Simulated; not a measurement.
# Pt3Dy, PBE: a self-consistent calculation at fixed positions

Program: an electronic-structure code (development build), plane waves with its own PAW datasets. The cell is a known structure type with other elements put in, at an estimated volume. It was generated, and needn't be a real material.

## Input

Lengths are in Å, energies in eV and positions fractional. Keys for the starting density, mixing and convergence are left out.

```yaml
crystal:
  lattice:
    - [4.0465, 0.0, 0.0]
    - [0.0, 4.0465, 0.0]
    - [0.0, 0.0, 4.0465]
  atoms:
    - { symbol: Pt, position: [0.0, 0.5, 0.5] }
    - { symbol: Pt, position: [0.5, 0.0, 0.5] }
    - { symbol: Pt, position: [0.5, 0.5, 0.0] }
    - { symbol: Dy, position: [0.0, 0.0, 0.0] }
kpoints:
  mp_grid: { grid: [5, 5, 5], shift: [0.0, 0.0, 0.0] }
magnetization:
  spin_polarized: false
scf:
  occupations: { method: gaussian, width: 0.0974 }
  lower_state_search: "off"
hamiltonian:
  pseudopotentials: { kind: paw }
  xc: pbe
basis:
  ecutwfc: 420
```

## Result

- Free energy: -48173.5558 eV per cell, -12043.3890 eV per atom (its zero depends on the PAW datasets)
- Energy extrapolated to zero smearing: -48173.4578 eV per cell
- Valence electrons: 74
- k-points at the start of the run: 10
- Spin: not polarised

Electrons near each atom are the smooth valence density's integral over a sphere (radii in Å: Pt 1.40, Dy 1.40). The spheres may overlap, only waves up to 11 Å⁻¹ are summed, and the values aren't ionic charges.

| Atom | Electrons |
|---|---|
| Pt 1 | 17.05 |
| Pt 2 | 17.05 |
| Pt 3 | 17.05 |
| Dy 4 | 18.24 |

Long-wave Fourier components of the smooth valence density, as its integral over the cell times exp(-iG·r), in electrons:

| h k l | d, Å | Re | Im |
|---|---|---|---|
| 0 0 1 | 4.046 | 1.66 | 0.00 |
| 0 1 0 | 4.046 | 1.66 | 0.00 |
| 1 0 0 | 4.046 | 1.66 | 0.00 |
| 0 1 1 | 2.861 | 1.83 | 0.00 |
| 0 1 -1 | 2.861 | 1.83 | 0.00 |
| 1 0 1 | 2.861 | 1.83 | 0.00 |
| 1 0 -1 | 2.861 | 1.83 | 0.00 |
| 1 1 0 | 2.861 | 1.83 | 0.00 |
| 1 -1 0 | 2.861 | 1.83 | 0.00 |
| 1 1 1 | 2.336 | 34.5 | 0.00 |
| 1 1 -1 | 2.336 | 34.5 | 0.00 |
| 1 -1 1 | 2.336 | 34.5 | 0.00 |
| 1 -1 -1 | 2.336 | 34.5 | 0.00 |
| 0 0 2 | 2.023 | 28.2 | 0.00 |

This state isn't known to be the ground state.
